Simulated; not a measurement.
# NaBa2ReO6, PBEsol: a self-consistent calculation at fixed positions

Program: an electronic-structure code (development build), plane waves with its own PAW datasets. The cell is strained, with displaced atoms. It was generated, and needn't be a real material.

## Input

Lengths are in Å, energies in eV and positions fractional. Keys for the starting density, mixing and convergence are left out.

```yaml
crystal:
  lattice:
    - [-0.00307, 4.333555, 4.19681]
    - [4.251556, 0.025751, 4.167989]
    - [4.247803, 4.300981, 0.029504]
  atoms:
    - { symbol: Na, position: [0.501307, 0.469671, 0.520821] }
    - { symbol: Ba, position: [0.229616, 0.244811, 0.249888] }
    - { symbol: Ba, position: [0.692443, 0.760634, 0.790435] }
    - { symbol: Re, position: [0.97419, 0.015586, 0.0066] }
    - { symbol: O, position: [0.817253, 0.223953, 0.214864] }
    - { symbol: O, position: [0.236432, 0.761612, 0.263183] }
    - { symbol: O, position: [0.225034, 0.763053, 0.815019] }
    - { symbol: O, position: [0.798051, 0.231921, 0.737255] }
    - { symbol: O, position: [0.205717, 0.265939, 0.791034] }
    - { symbol: O, position: [0.797363, 0.785982, 0.211942] }
kpoints:
  mp_grid: { grid: [4, 4, 4], shift: [0.0, 0.5, 0.0] }
magnetization:
  spin_polarized: false
scf:
  occupations: { method: fermi_dirac }
  lower_state_search: "off"
hamiltonian:
  pseudopotentials: { kind: paw }
  xc: pbesol
basis:
  ecutwfc: 420
```

## Result

- Free energy: -27310.0185 eV per cell, -2731.0019 eV per atom (its zero depends on the PAW datasets)
- Energy extrapolated to zero smearing: -27310.0181 eV per cell
- Valence electrons: 80
- k-points at the start of the run: 32
- Spin: not polarised

Electrons near each atom are the smooth valence density's integral over a sphere (radii in Å: Na 1.40, Ba 1.40, Re 1.40, O 0.95). The spheres may overlap, only waves up to 11 Å⁻¹ are summed, and the values aren't ionic charges.

| Atom | Electrons |
|---|---|
| Na 1 | 8.62 |
| Ba 2 | 7.35 |
| Ba 3 | 7.33 |
| Re 4 | 15.06 |
| O 5 | 5.74 |
| O 6 | 5.55 |
| O 7 | 5.66 |
| O 8 | 5.64 |
| O 9 | 5.63 |
| O 10 | 5.82 |

Long-wave Fourier components of the smooth valence density, as its integral over the cell times exp(-iG·r), in electrons:

| h k l | d, Å | Re | Im |
|---|---|---|---|
| 1 0 0 | 4.921 | 10.3 | 0.51 |
| 1 1 1 | 4.916 | 5.64 | -0.95 |
| 0 1 0 | 4.876 | 7.23 | -2.61 |
| 0 0 1 | 4.870 | 10.3 | 0.08 |
| 1 0 1 | 4.304 | 17.1 | -2.53 |
| 0 1 1 | 4.251 | 18.3 | -0.53 |
| 1 1 0 | 4.167 | 18.2 | -0.62 |
| 1 -1 0 | 3.027 | 12.8 | 6.44 |
| 1 1 2 | 3.022 | 13.5 | 0.52 |
| 2 1 1 | 3.015 | 12.6 | 4.64 |
| 1 2 1 | 2.976 | 13.1 | 5.20 |
| 1 0 -1 | 2.976 | 14.0 | 4.13 |
| 0 1 -1 | 2.974 | 12.2 | 4.69 |
| 2 0 1 | 2.596 | 2.95 | 2.78 |

This state isn't known to be the ground state.
